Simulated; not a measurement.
# Au2In2S4O2, Hartree-Fock: a self-consistent calculation at fixed positions

Program: an electronic-structure code (development build), plane waves with its own PAW datasets. The cell is a known structure type with other elements put in, at an estimated volume. It was generated, and needn't be a real material.

## Input

Lengths are in Å, energies in eV and positions fractional. Keys for the starting density, mixing and convergence are left out.

```yaml
crystal:
  lattice:
    - [3.788511, 0.0, 0.0]
    - [0.0, 3.789856, 0.0]
    - [0.0, 0.0, 12.081273]
  atoms:
    - { symbol: Au, position: [0.25, 0.25, 0.09593] }
    - { symbol: Au, position: [0.75, 0.75, 0.90407] }
    - { symbol: In, position: [0.25, 0.25, 0.60858] }
    - { symbol: In, position: [0.75, 0.75, 0.39142] }
    - { symbol: S, position: [0.25, 0.25, 0.4121] }
    - { symbol: S, position: [0.75, 0.75, 0.5879] }
    - { symbol: S, position: [0.25, 0.25, 0.79446] }
    - { symbol: S, position: [0.75, 0.75, 0.20554] }
    - { symbol: O, position: [0.75, 0.25, 0.0] }
    - { symbol: O, position: [0.25, 0.75, 0.0] }
kpoints:
  mp_grid: { grid: [3, 3, 1], shift: [0, 0, 0] }
magnetization:
  spin_polarized: false
scf:
  occupations: { method: fermi_dirac }
hamiltonian:
  pseudopotentials: { kind: paw }
  xc: hf
basis:
  ecutwfc: 420
```

## Result

The hybrid ran on the mesh above. Its free energy and density were then corrected to a 5×5×2 mesh, by adding the change that a PBE run showed between the two meshes.

- Free energy: -41769.6381 eV per cell, -4176.9638 eV per atom (its zero depends on the PAW datasets)
- Valence electrons: 100
- k-points at the start of the run: 4
- Spin: not polarised

Electrons near each atom are the smooth valence density's integral over a sphere (radii in Å: Au 1.40, In 1.40, S 1.32, O 0.95). The spheres may overlap, only waves up to 11 Å⁻¹ are summed, and the values aren't ionic charges.

| Atom | Electrons |
|---|---|
| Au 1 | 17.54 |
| Au 2 | 17.54 |
| In 3 | 11.58 |
| In 4 | 11.58 |
| S 5 | 5.62 |
| S 6 | 5.62 |
| S 7 | 5.34 |
| S 8 | 5.34 |
| O 9 | 5.59 |
| O 10 | 5.59 |

Long-wave Fourier components of the smooth valence density, as its integral over the cell times exp(-iG·r), in electrons:

| h k l | d, Å | Re | Im |
|---|---|---|---|
| 0 0 1 | 12.081 | 16.3 | 0.00 |
| 0 0 2 | 6.041 | 23.5 | 0.00 |
| 0 0 3 | 4.027 | 6.85 | 0.00 |
| 0 1 1 | 3.616 | -1.33 | 0.00 |
| 0 1 -1 | 3.616 | 1.33 | 0.00 |
| 1 0 1 | 3.615 | -1.27 | 0.00 |
| 1 0 -1 | 3.615 | 1.27 | 0.00 |
| 0 1 2 | 3.210 | -30.1 | 0.00 |
| 0 1 -2 | 3.210 | 30.1 | 0.00 |
| 1 0 2 | 3.209 | -30.1 | 0.00 |
| 1 0 -2 | 3.209 | 30.1 | 0.00 |
| 0 0 4 | 3.020 | -22.8 | 0.00 |
| 0 1 3 | 2.760 | -16.3 | 0.00 |
| 0 1 -3 | 2.760 | 16.3 | 0.00 |

This state isn't known to be the ground state.
